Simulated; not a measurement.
# O7Sb2V2, PBE with spin-orbit coupling: a self-consistent calculation at fixed positions

Program: an electronic-structure code (development build), plane waves with its own PAW datasets. The cell is a known structure type with other elements put in, at an estimated volume. It was generated, and needn't be a real material.

## Input

Lengths are in Å, energies in eV and positions fractional. Keys for the starting density, mixing and convergence are left out.

```yaml
crystal:
  lattice:
    - [3.757616, 4.574466, 0.0]
    - [3.757616, -4.574466, 0.0]
    - [1.710517, 0.0, -5.180626]
  atoms:
    - { symbol: O, position: [0.4091, 0.4091, 0.795] }
    - { symbol: O, position: [0.5909, 0.5909, 0.205] }
    - { symbol: O, position: [0.367, 0.0632, 0.2915] }
    - { symbol: O, position: [0.9368, 0.633, 0.7085] }
    - { symbol: O, position: [0.633, 0.9368, 0.7085] }
    - { symbol: O, position: [0.0632, 0.367, 0.2915] }
    - { symbol: Sb, position: [0.3158, 0.6842, 0.5] }
    - { symbol: Sb, position: [0.6842, 0.3158, 0.5] }
    - { symbol: V, position: [0.2174, 0.2174, 0.0951] }
    - { symbol: V, position: [0.7826, 0.7826, 0.9049] }
    - { symbol: O, position: [0.0, 0.0, 0.0] }
kpoints:
  mp_grid: { grid: [3, 3, 4], shift: [0.5, 0.5, 0.5] }
magnetization:
  noncollinear: true
  spin_orbit: true
scf:
  occupations: { method: fermi_dirac }
hamiltonian:
  pseudopotentials: { kind: paw_fr }
  xc: pbe
basis:
  ecutwfc: 420
```

## Result

- Free energy: -22771.8721 eV per cell, -2070.1702 eV per atom (its zero depends on the PAW datasets)
- Energy extrapolated to zero smearing: -22771.7469 eV per cell
- Valence electrons: 98
- k-points at the start of the run: 12
- Spin: spinor wavefunctions, with every site's spin moment under 0.01 μB

Electrons near each atom are the smooth valence density's integral over a sphere (radii in Å: O 0.95, Sb 1.40, V 1.40). The spheres may overlap, only waves up to 11 Å⁻¹ are summed, and the values aren't ionic charges.

| Atom | Electrons |
|---|---|
| O 1 | 5.68 |
| O 2 | 5.68 |
| O 3 | 5.66 |
| O 4 | 5.66 |
| O 5 | 5.66 |
| O 6 | 5.66 |
| Sb 7 | 12.83 |
| Sb 8 | 12.83 |
| V 9 | 13.82 |
| V 10 | 13.82 |
| O 11 | 5.65 |

Long-wave Fourier components of the smooth valence density, as its integral over the cell times exp(-iG·r), in electrons:

| h k l | d, Å | Re | Im |
|---|---|---|---|
| 0 1 0 | 5.627 | -6.37 | 0.00 |
| 1 0 0 | 5.627 | -6.37 | 0.00 |
| 0 0 1 | 5.181 | -3.26 | 0.00 |
| 1 -1 0 | 4.574 | 14.1 | 0.00 |
| 0 1 1 | 4.390 | -2.72 | 0.00 |
| 1 0 1 | 4.390 | -2.72 | 0.00 |
| 1 1 0 | 3.568 | -5.73 | 0.00 |
| 1 1 1 | 3.495 | -43.1 | 0.00 |
| 1 -1 1 | 3.429 | 36.9 | 0.00 |
| 1 -1 -1 | 3.429 | 36.9 | 0.00 |
| 0 1 -1 | 3.414 | 28.0 | 0.00 |
| 1 0 -1 | 3.414 | 28.0 | 0.00 |
| 0 2 0 | 2.813 | -12.7 | 0.00 |
| 2 0 0 | 2.813 | -12.7 | 0.00 |

A later search on this cell and these settings reached a state 6.7 meV per atom lower, so the state above isn't the ground state.
